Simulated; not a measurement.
# SrSn2P2, PBE: a self-consistent calculation at fixed positions

Program: an electronic-structure code (development build), plane waves with its own PAW datasets. The cell is a known structure type with other elements put in, at an estimated volume, with no exact symmetry. It was generated, and needn't be a real material.

## Input

Lengths are in Å, energies in eV and positions fractional. Keys for the starting density, mixing and convergence are left out.

```yaml
crystal:
  lattice:
    - [2.06915039, 3.5096518, 0.00717245]
    - [-2.01632691, 3.47915405, -0.01511167]
    - [0.02961408, -2.33931579, 8.50995467]
  atoms:
    - { symbol: Sr, position: [0.983891, 0.026315, 0.985717] }
    - { symbol: Sn, position: [0.220025, 0.20106, 0.622962] }
    - { symbol: Sn, position: [0.790972, 0.787509, 0.380345] }
    - { symbol: P, position: [0.403174, 0.386122, 0.224633] }
    - { symbol: P, position: [0.583254, 0.592871, 0.754257] }
kpoints:
  mp_grid: { grid: [5, 5, 2], shift: [0.5, 0.5, 0.0] }
magnetization:
  spin_polarized: false
scf:
  occupations: { method: fermi_dirac }
  lower_state_search: "off"
hamiltonian:
  pseudopotentials: { kind: paw }
  xc: pbe
basis:
  ecutwfc: 420
```

## Result

- Free energy: -17106.3067 eV per cell, -3421.2613 eV per atom (its zero depends on the PAW datasets)
- Energy extrapolated to zero smearing: -17106.2973 eV per cell
- Valence electrons: 48
- k-points at the start of the run: 26
- Spin: not polarised

Electrons near each atom are the smooth valence density's integral over a sphere (radii in Å: Sr 1.40, Sn 1.40, P 1.39). The spheres may overlap, only waves up to 11 Å⁻¹ are summed, and the values aren't ionic charges.

| Atom | Electrons |
|---|---|
| Sr 1 | 8.08 |
| Sn 2 | 12.32 |
| Sn 3 | 12.22 |
| P 4 | 4.50 |
| P 5 | 4.62 |

Long-wave Fourier components of the smooth valence density, as its integral over the cell times exp(-iG·r), in electrons:

| h k l | d, Å | Re | Im |
|---|---|---|---|
| 0 0 1 | 8.507 | -9.04 | 1.01 |
| 0 0 2 | 4.253 | 1.39 | 0.33 |
| 1 0 0 | 3.520 | 5.38 | 0.23 |
| 0 1 0 | 3.466 | 6.41 | -0.98 |
| 1 1 -1 | 3.463 | 6.63 | -0.95 |
| 1 0 -1 | 3.413 | -7.57 | 0.38 |
| 0 1 -1 | 3.388 | -7.81 | -2.03 |
| 1 1 0 | 3.368 | -8.91 | -0.23 |
| 1 0 1 | 3.113 | 10.8 | 0.27 |
| 1 1 -2 | 3.068 | 9.68 | -0.94 |
| 0 1 1 | 3.057 | 9.85 | -0.51 |
| 0 1 -2 | 2.903 | 22.7 | -0.83 |
| 1 0 -2 | 2.903 | 23.2 | -0.84 |
| 1 1 1 | 2.880 | 22.8 | 0.55 |

This state isn't known to be the ground state.
